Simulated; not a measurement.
# Ga4Cl8H4, a composed functional: a self-consistent calculation at fixed positions

Program: an electronic-structure code (development build), plane waves with its own PAW datasets. The cell is strained, with displaced atoms. It was generated, and needn't be a real material.

## Input

Lengths are in Å, energies in eV and positions fractional. Keys for the starting density, mixing and convergence are left out.

```yaml
crystal:
  lattice:
    - [6.25911, -0.115398, 0.011984]
    - [3.240553, -6.019814, 0.065061]
    - [0.593834, 0.086516, -9.623275]
  atoms:
    - { symbol: Ga, position: [0.322443, 0.736947, 0.422472] }
    - { symbol: Ga, position: [0.930412, 0.736082, 0.081373] }
    - { symbol: Ga, position: [0.666293, 0.26759, 0.576469] }
    - { symbol: Ga, position: [0.071973, 0.267906, 0.914473] }
    - { symbol: Cl, position: [0.960213, 0.783627, 0.418636] }
    - { symbol: Cl, position: [0.251563, 0.780248, 0.082681] }
    - { symbol: Cl, position: [0.039137, 0.218853, 0.584251] }
    - { symbol: Cl, position: [0.738746, 0.229033, 0.915365] }
    - { symbol: Cl, position: [0.433898, 0.633645, 0.640447] }
    - { symbol: Cl, position: [0.933202, 0.624542, 0.849895] }
    - { symbol: Cl, position: [0.555444, 0.366118, 0.357879] }
    - { symbol: Cl, position: [0.071005, 0.364628, 0.142219] }
    - { symbol: H, position: [0.417777, 0.878137, 0.364993] }
    - { symbol: H, position: [0.703882, 0.880956, 0.130502] }
    - { symbol: H, position: [0.578373, 0.132792, 0.636088] }
    - { symbol: H, position: [0.300095, 0.114812, 0.866915] }
kpoints:
  mp_grid: { grid: [4, 3, 2], shift: [0.0, 0.5, 0.5] }
magnetization:
  spin_polarized: false
scf:
  occupations: { method: fermi_dirac }
  lower_state_search: "off"
hamiltonian:
  pseudopotentials: { kind: paw }
  xc: { exchange: r2scan, correlation: pbe }
basis:
  ecutwfc: 500
```

## Result

- Free energy: -23905.5340 eV per cell, -1494.0959 eV per atom (its zero depends on the PAW datasets)
- Energy extrapolated to zero smearing: -23905.5340 eV per cell
- Valence electrons: 112
- k-points at the start of the run: 12
- Spin: not polarised

Electrons near each atom are the smooth valence density's integral over a sphere (radii in Å: Ga 1.40, Cl 1.28, H 0.66). The spheres may overlap, only waves up to 11 Å⁻¹ are summed, and the values aren't ionic charges.

| Atom | Electrons |
|---|---|
| Ga 1 | 12.51 |
| Ga 2 | 12.44 |
| Ga 3 | 12.52 |
| Ga 4 | 12.49 |
| Cl 5 | 6.31 |
| Cl 6 | 6.28 |
| Cl 7 | 6.28 |
| Cl 8 | 6.26 |
| Cl 9 | 6.34 |
| Cl 10 | 6.30 |
| Cl 11 | 6.33 |
| Cl 12 | 6.30 |
| H 13 | 0.73 |
| H 14 | 0.82 |
| H 15 | 0.77 |
| H 16 | 0.81 |

Long-wave Fourier components of the smooth valence density, as its integral over the cell times exp(-iG·r), in electrons:

| h k l | d, Å | Re | Im |
|---|---|---|---|
| 0 0 1 | 9.623 | -0.79 | 0.56 |
| 0 1 0 | 5.958 | -13.4 | -0.36 |
| 1 1 0 | 5.620 | 17.6 | 0.81 |
| 1 0 0 | 5.446 | 17.9 | -1.01 |
| 0 1 -1 | 5.112 | -21.5 | 0.60 |
| 0 1 1 | 5.021 | 20.8 | -0.97 |
| 1 1 1 | 4.950 | -21.2 | -1.05 |
| 1 0 1 | 4.870 | 21.1 | 0.38 |
| 0 0 2 | 4.811 | 28.6 | 0.18 |
| 1 1 -1 | 4.761 | -39.9 | 0.03 |
| 1 0 -1 | 4.619 | 36.9 | 0.14 |
| 0 1 -2 | 3.780 | 0.95 | 0.66 |
| 1 1 2 | 3.739 | 17.3 | 0.40 |
| 1 0 2 | 3.721 | 15.3 | 0.03 |

This state isn't known to be the ground state.
